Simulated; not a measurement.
# IrMn3N, a composed functional: a self-consistent calculation at fixed positions

Program: an electronic-structure code (development build), plane waves with its own PAW datasets. The cell is strained, with displaced atoms. It was generated, and needn't be a real material.

## Input

Lengths are in Å, energies in eV and positions fractional. Keys for the starting density, mixing and convergence are left out.

```yaml
crystal:
  lattice:
    - [3.840796, -0.053427, 0.070921]
    - [-0.053427, 3.791612, 0.032561]
    - [0.070921, 0.032561, 3.936893]
  atoms:
    - { symbol: Ir, position: [0.994908, 0.989221, 0.019297], spin: 1.0 }
    - { symbol: Mn, position: [0.993267, 0.471063, 0.497596], spin: 4.5 }
    - { symbol: Mn, position: [0.499707, 0.989458, 0.504849], spin: 4.5 }
    - { symbol: Mn, position: [0.502681, 0.500526, 0.004466], spin: 4.5 }
    - { symbol: "N", position: [0.506595, 0.498356, 0.524955] }
kpoints:
  mp_grid: { grid: [5, 5, 5], shift: [0, 0, 0] }
magnetization:
  spin_polarized: true
scf:
  occupations: { method: fermi_dirac, width: 0.0819 }
hamiltonian:
  pseudopotentials: { kind: paw }
  xc:
    exchange: hjs_pbesol
    correlation: pbesol
    exx: { coeff: 0.262, omega: 0.164 }
basis:
  ecutwfc: 420
```

## Result

- Free energy: -23849.9523 eV per cell, -4769.9905 eV per atom (its zero depends on the PAW datasets)
- Energy extrapolated to zero smearing: -23849.9419 eV per cell
- Valence electrons: 67
- k-points at the start of the run: 63
- Spin: collinear
- Total spin moment of the cell: about 4.0 μB

Electrons near each atom are the smooth valence density's integral over a sphere (radii in Å: Ir 1.40, Mn 1.40, N 1.02). The spheres may overlap, only waves up to 11 Å⁻¹ are summed, and the values aren't ionic charges. The spin moments are the program's own, from other spheres that don't overlap.

| Atom | Electrons | Spin moment, μB |
|---|---|---|
| Ir 1 | 16.18 | 0.19 |
| Mn 2 | 15.10 | 3.21 |
| Mn 3 | 15.18 | -3.14 |
| Mn 4 | 15.00 | 3.27 |
| N 5 | 5.34 | -0.05 |

Long-wave Fourier components of the smooth valence density, as its integral over the cell times exp(-iG·r), in electrons:

| h k l | d, Å | Re | Im |
|---|---|---|---|
| 0 0 1 | 3.934 | -3.45 | -1.05 |
| 1 0 0 | 3.838 | -3.44 | 1.24 |
| 0 1 0 | 3.790 | -3.30 | -0.52 |
| 1 0 1 | 2.799 | 2.51 | -1.90 |
| 0 1 1 | 2.754 | 2.25 | 0.90 |
| 1 -1 0 | 2.736 | 2.54 | 1.38 |
| 0 1 -1 | 2.706 | 2.06 | 2.65 |
| 1 0 -1 | 2.698 | 2.20 | 1.68 |
| 1 1 0 | 2.659 | 2.45 | -2.21 |
| 1 -1 1 | 2.261 | 29.4 | -2.73 |
| 1 1 1 | 2.243 | 29.1 | 2.23 |
| 1 -1 -1 | 2.232 | 29.1 | -1.13 |
| 1 1 -1 | 2.165 | 27.9 | 3.65 |
| 0 0 2 | 1.967 | 29.4 | -2.62 |

This state isn't known to be the ground state.
